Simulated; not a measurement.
# Ir2CB2Ce, PBE +U: a self-consistent calculation at fixed positions

Program: an electronic-structure code (development build), plane waves with its own PAW datasets. The cell is strained, with displaced atoms. It was generated, and needn't be a real material.

## Input

Lengths are in Å, energies in eV and positions fractional. Keys for the starting density, mixing and convergence are left out.

```yaml
crystal:
  lattice:
    - [-0.006555, 3.96977, 0.004288]
    - [3.967096, -0.006555, -0.00137]
    - [1.982113, 1.975839, -5.309249]
  atoms:
    - { symbol: Ir, position: [0.748209, 0.238998, 0.504417] }
    - { symbol: Ir, position: [0.262024, 0.76433, 0.485234] }
    - { symbol: C, position: [0.011005, 0.995569, 0.994587] }
    - { symbol: B, position: [0.139326, 0.136978, 0.705472] }
    - { symbol: B, position: [0.847312, 0.860967, 0.289374] }
    - { symbol: Ce, position: [0.490378, 0.4875, 0.009336] }
kpoints:
  mp_grid: { grid: [5, 5, 4], shift: [0.0, 0.0, 0.0] }
magnetization:
  spin_polarized: true
scf:
  occupations: { method: gaussian, width: 0.0772 }
hamiltonian:
  pseudopotentials: { kind: paw }
  xc: pbe
  hubbard:
    projectors: all-electron-ortho-atomic
    sites:
      - { species: Ce, l: f, u_eff: 5.61 }
      - { species: Ir, l: d, u_eff: 2.19 }
basis:
  ecutwfc: 420
```

## Result

- Free energy: -31007.6664 eV per cell, -5167.9444 eV per atom (its zero depends on the PAW datasets)
- Energy extrapolated to zero smearing: -31007.6634 eV per cell
- Valence electrons: 56
- k-points at the start of the run: 51
- Spin: collinear
- Total spin moment of the cell: about 1.0 μB

Electrons near each atom are the smooth valence density's integral over a sphere (radii in Å: Ir 1.40, C 1.06, B 1.15, Ce 1.40). The spheres may overlap, only waves up to 11 Å⁻¹ are summed, and the values aren't ionic charges. The spin moments are the program's own, from other spheres that don't overlap.

| Atom | Electrons | Spin moment, μB |
|---|---|---|
| Ir 1 | 16.19 | -0.01 |
| Ir 2 | 16.20 | -0.01 |
| C 3 | 4.02 | -0.01 |
| B 4 | 3.24 | 0.00 |
| B 5 | 3.22 | 0.00 |
| Ce 6 | 9.25 | 0.97 |

Long-wave Fourier components of the smooth valence density, as its integral over the cell times exp(-iG·r), in electrons:

| h k l | d, Å | Re | Im |
|---|---|---|---|
| 0 0 1 | 5.311 | -17.7 | -1.34 |
| 1 0 0 | 3.721 | -2.18 | -0.46 |
| 0 1 1 | 3.717 | -1.76 | 0.09 |
| 1 0 1 | 3.716 | -1.55 | 0.01 |
| 0 1 0 | 3.716 | 0.93 | -0.42 |
| 1 -1 0 | 2.811 | -9.97 | 0.22 |
| 1 1 1 | 2.801 | -9.94 | 0.68 |
| 0 0 2 | 2.655 | 21.0 | 0.81 |
| 1 0 -1 | 2.645 | -1.66 | -0.82 |
| 0 1 2 | 2.642 | -4.23 | 0.23 |
| 0 1 -1 | 2.641 | -5.81 | -0.39 |
| 1 0 2 | 2.639 | -2.11 | 0.11 |
| 1 -1 -1 | 2.486 | 20.5 | -1.03 |
| 1 -1 1 | 2.482 | 20.5 | -0.20 |

This state isn't known to be the ground state. An open f shell has many self-consistent states, and a run often ends in a higher one.
